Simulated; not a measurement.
# Se4I4As4, a composed functional: a self-consistent calculation at fixed positions

Program: an electronic-structure code (development build), plane waves with its own PAW datasets. The cell matches entry 1530126 of the Crystallography Open Database, at 0.985 times its volume per atom.

## Input

Lengths are in Å, energies in eV and positions fractional. Keys for the starting density, mixing and convergence are left out.

```yaml
crystal:
  lattice:
    - [8.79371264, 0.0, 0.0]
    - [0.0, 4.16753731, 0.0]
    - [-0.65635977, 0.0, 9.70274117]
  atoms:
    - { symbol: Se, position: [0.097, 0.0389, 0.1814] }
    - { symbol: Se, position: [0.403, 0.5389, 0.3186] }
    - { symbol: Se, position: [0.903, 0.9611, 0.8186] }
    - { symbol: Se, position: [0.597, 0.4611, 0.6814] }
    - { symbol: I, position: [0.2758, 0.4894, 0.9181] }
    - { symbol: I, position: [0.2242, 0.9894, 0.5819] }
    - { symbol: I, position: [0.7242, 0.5106, 0.0819] }
    - { symbol: I, position: [0.7758, 0.0106, 0.4181] }
    - { symbol: As, position: [0.3579, 0.1378, 0.1392] }
    - { symbol: As, position: [0.1421, 0.6378, 0.3608] }
    - { symbol: As, position: [0.6421, 0.8622, 0.8608] }
    - { symbol: As, position: [0.8579, 0.3622, 0.6392] }
kpoints:
  mp_grid: { grid: [2, 4, 2], shift: [0.5, 0.5, 0.5] }
magnetization:
  spin_polarized: false
scf:
  occupations: { method: fermi_dirac }
  lower_state_search: "off"
hamiltonian:
  pseudopotentials: { kind: paw }
  xc: { exchange: { slater: 0.62, pbe: 0.38 }, correlation: pbe }
basis:
  ecutwfc: 420
```

## Result

- Free energy: -70210.5816 eV per cell, -5850.8818 eV per atom (its zero depends on the PAW datasets)
- Energy extrapolated to zero smearing: -70210.5814 eV per cell
- Valence electrons: 192
- k-points at the start of the run: 4
- Spin: not polarised

Electrons near each atom are the smooth valence density's integral over a sphere (radii in Å: Se 1.40, I 1.40, As 1.40). The spheres may overlap, only waves up to 11 Å⁻¹ are summed, and the values aren't ionic charges.

| Atom | Electrons |
|---|---|
| Se 1 | 14.98 |
| Se 2 | 14.98 |
| Se 3 | 14.98 |
| Se 4 | 14.98 |
| I 5 | 15.02 |
| I 6 | 15.02 |
| I 7 | 15.02 |
| I 8 | 15.02 |
| As 9 | 13.89 |
| As 10 | 13.89 |
| As 11 | 13.89 |
| As 12 | 13.89 |

Long-wave Fourier components of the smooth valence density, as the integral over the cell of the density times exp(-iG·r), in electrons:

| h k l | d, Å | Re | Im |
|---|---|---|---|
| 1 0 -1 | 6.738 | 23.3 | 0.00 |
| 1 0 1 | 6.300 | -43.2 | 0.00 |
| 0 0 2 | 4.851 | -15.9 | 0.00 |
| 2 0 0 | 4.387 | -41.3 | 0.00 |
| 0 1 1 | 3.829 | -2.92 | 0.00 |
| 0 1 -1 | 3.829 | -2.92 | 0.00 |
| 1 1 0 | 3.764 | 28.3 | 0.00 |
| 1 -1 0 | 3.764 | 28.3 | 0.00 |
| 1 1 -1 | 3.544 | -29.0 | 0.00 |
| 1 -1 -1 | 3.544 | 29.0 | 0.00 |
| 1 1 1 | 3.476 | -14.6 | 0.00 |
| 1 -1 1 | 3.476 | 14.6 | 0.00 |
| 2 0 -2 | 3.369 | -26.1 | 0.00 |
| 0 1 2 | 3.161 | -36.2 | 0.00 |

This state isn't known to be the ground state.
